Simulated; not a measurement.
# FeCOH2, r2SCAN: a self-consistent calculation at fixed positions

Program: an electronic-structure code (development build), plane waves with its own PAW datasets. The system is an isolated atom, molecule or cluster in a periodic box.

## Input

Lengths are in Å, energies in eV and positions fractional. Keys for the starting density, mixing and convergence are left out.

```yaml
crystal:
  lattice:
    - [14.363458, 0.0, 0.0]
    - [0.0, 12.694446, 0.0]
    - [0.0, 0.0, 14.182851]
  atoms:
    - { symbol: Fe, position: [0.54491872, 0.487010705, 0.50850792], spin: 4 }
    - { symbol: C, position: [0.433056966, 0.452794501, 0.430711588] }
    - { symbol: O, position: [0.372682805, 0.43816141, 0.3774286] }
    - { symbol: H, position: [0.627317195, 0.578318453, 0.475800236] }
    - { symbol: H, position: [0.556834344, 0.421681547, 0.6225714] }
kpoints:
  mp_grid: { grid: [1, 1, 1], shift: [0.0, 0.0, 0.0] }
magnetization:
  spin_polarized: true
scf:
  occupations: { method: fermi_dirac, width: 0.0122 }
hamiltonian:
  pseudopotentials: { kind: paw }
  xc: r2scan
basis:
  ecutwfc: 500
```

## Result

- Free energy: -5332.7578 eV per cell, -1066.5516 eV per atom (its zero depends on the PAW datasets)
- Energy extrapolated to zero smearing: -5332.7578 eV per cell
- Valence electrons: 28
- k-points at the start of the run: 1
- Spin: collinear
- Total spin moment of the cell: about 4.0 μB

Electrons near each atom are the smooth valence density's integral over a sphere (radii in Å: Fe 1.40, C 1.06, O 0.95, H 0.66). The spheres may overlap, only waves up to 11 Å⁻¹ are summed, and the values aren't ionic charges. The spin moments are the program's own, from other spheres that don't overlap.

| Atom | Electrons | Spin moment, μB |
|---|---|---|
| Fe 1 | 15.19 | 2.85 |
| C 2 | 4.69 | -0.01 |
| O 3 | 5.94 | 0.01 |
| H 4 | 0.62 | 0.02 |
| H 5 | 0.60 | 0.06 |

Long-wave Fourier components of the smooth valence density, as its integral over the cell times exp(-iG·r), in electrons:

| h k l | d, Å | Re | Im |
|---|---|---|---|
| 1 0 0 | 14.364 | -24.3 | -0.29 |
| 0 0 1 | 14.183 | -25.0 | -4.27 |
| 0 1 0 | 12.694 | -26.4 | -4.60 |
| 1 0 1 | 10.092 | 18.1 | 1.93 |
| 1 0 -1 | 10.092 | 26.0 | -3.77 |
| 1 1 0 | 9.512 | 21.1 | 3.89 |
| 1 -1 0 | 9.512 | 24.9 | -3.77 |
| 0 1 1 | 9.459 | 22.3 | 7.52 |
| 0 1 -1 | 9.459 | 25.2 | -0.26 |
| 1 1 1 | 7.900 | -14.9 | -3.16 |
| 1 1 -1 | 7.900 | -24.1 | -0.94 |
| 1 -1 1 | 7.900 | -19.7 | 0.07 |
| 1 -1 -1 | 7.900 | -25.0 | 8.22 |
| 2 0 0 | 7.182 | 15.3 | -1.35 |

This state isn't known to be the ground state.
